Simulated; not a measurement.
# Y4Pd4Pb2, PBE: a self-consistent calculation at fixed positions

Program: an electronic-structure code (development build), plane waves with its own PAW datasets. The cell is disordered. It was generated, and needn't be a real material.

## Input

Lengths are in Å, energies in eV and positions fractional. Keys for the starting density, mixing and convergence are left out.

```yaml
crystal:
  lattice:
    - [6.047686, 0.045359, 0.573695]
    - [-0.685754, 7.163801, 0.428531]
    - [-0.53788, -0.730482, 5.48716]
  atoms:
    - { symbol: "Y", position: [0.665123, 0.630546, 0.155235] }
    - { symbol: "Y", position: [0.646295, 0.2074, 0.242189] }
    - { symbol: "Y", position: [0.338509, 0.850061, 0.496546] }
    - { symbol: "Y", position: [0.426861, 0.448343, 0.665242] }
    - { symbol: Pd, position: [0.097754, 0.172487, 0.410353] }
    - { symbol: Pd, position: [0.923566, 0.948085, 0.032477] }
    - { symbol: Pd, position: [0.242815, 0.735654, 0.987529] }
    - { symbol: Pd, position: [0.742135, 0.147443, 0.729263] }
    - { symbol: Pb, position: [0.021165, 0.400059, 0.967129] }
    - { symbol: Pb, position: [0.287153, 0.113779, 0.908507] }
kpoints:
  mp_grid: { grid: [3, 3, 3], shift: [0.5, 0.0, 0.0] }
magnetization:
  spin_polarized: false
scf:
  occupations: { method: fermi_dirac }
  lower_state_search: "off"
hamiltonian:
  pseudopotentials: { kind: paw }
  xc: pbe
basis:
  ecutwfc: 420
```

## Result

- Free energy: -67098.0559 eV per cell, -6709.8056 eV per atom (its zero depends on the PAW datasets)
- Energy extrapolated to zero smearing: -67097.9073 eV per cell
- Valence electrons: 144
- k-points at the start of the run: 14
- Spin: not polarised

Electrons near each atom are the smooth valence density's integral over a sphere (radii in Å: Y 1.40, Pd 1.40, Pb 1.40). The spheres may overlap, only waves up to 11 Å⁻¹ are summed, and the values aren't ionic charges.

| Atom | Electrons |
|---|---|
| Y 1 | 8.98 |
| Y 2 | 9.07 |
| Y 3 | 8.92 |
| Y 4 | 9.03 |
| Pd 5 | 17.26 |
| Pd 6 | 17.48 |
| Pd 7 | 17.43 |
| Pd 8 | 17.38 |
| Pb 9 | 12.31 |
| Pb 10 | 12.41 |

Long-wave Fourier components of the smooth valence density, as its integral over the cell times exp(-iG·r), in electrons:

| h k l | d, Å | Re | Im |
|---|---|---|---|
| 0 1 0 | 7.171 | 24.0 | -19.1 |
| 1 0 0 | 6.054 | 13.8 | -11.6 |
| 0 0 1 | 5.551 | 28.8 | 5.40 |
| 1 -1 0 | 4.825 | -1.59 | 12.1 |
| 0 1 -1 | 4.530 | -8.83 | 17.4 |
| 1 1 0 | 4.450 | 27.2 | -6.19 |
| 0 1 1 | 4.261 | 8.83 | 18.6 |
| 1 0 -1 | 4.110 | 12.8 | 6.11 |
| 1 0 1 | 4.073 | 18.0 | -7.41 |
| 1 -1 1 | 3.707 | -10.7 | -18.8 |
| 0 2 0 | 3.585 | -12.3 | -17.9 |
| 1 -1 -1 | 3.580 | -0.73 | 8.84 |
| 1 1 -1 | 3.552 | 16.9 | 7.13 |
| 1 1 1 | 3.396 | -10.2 | 18.5 |

This state isn't known to be the ground state.
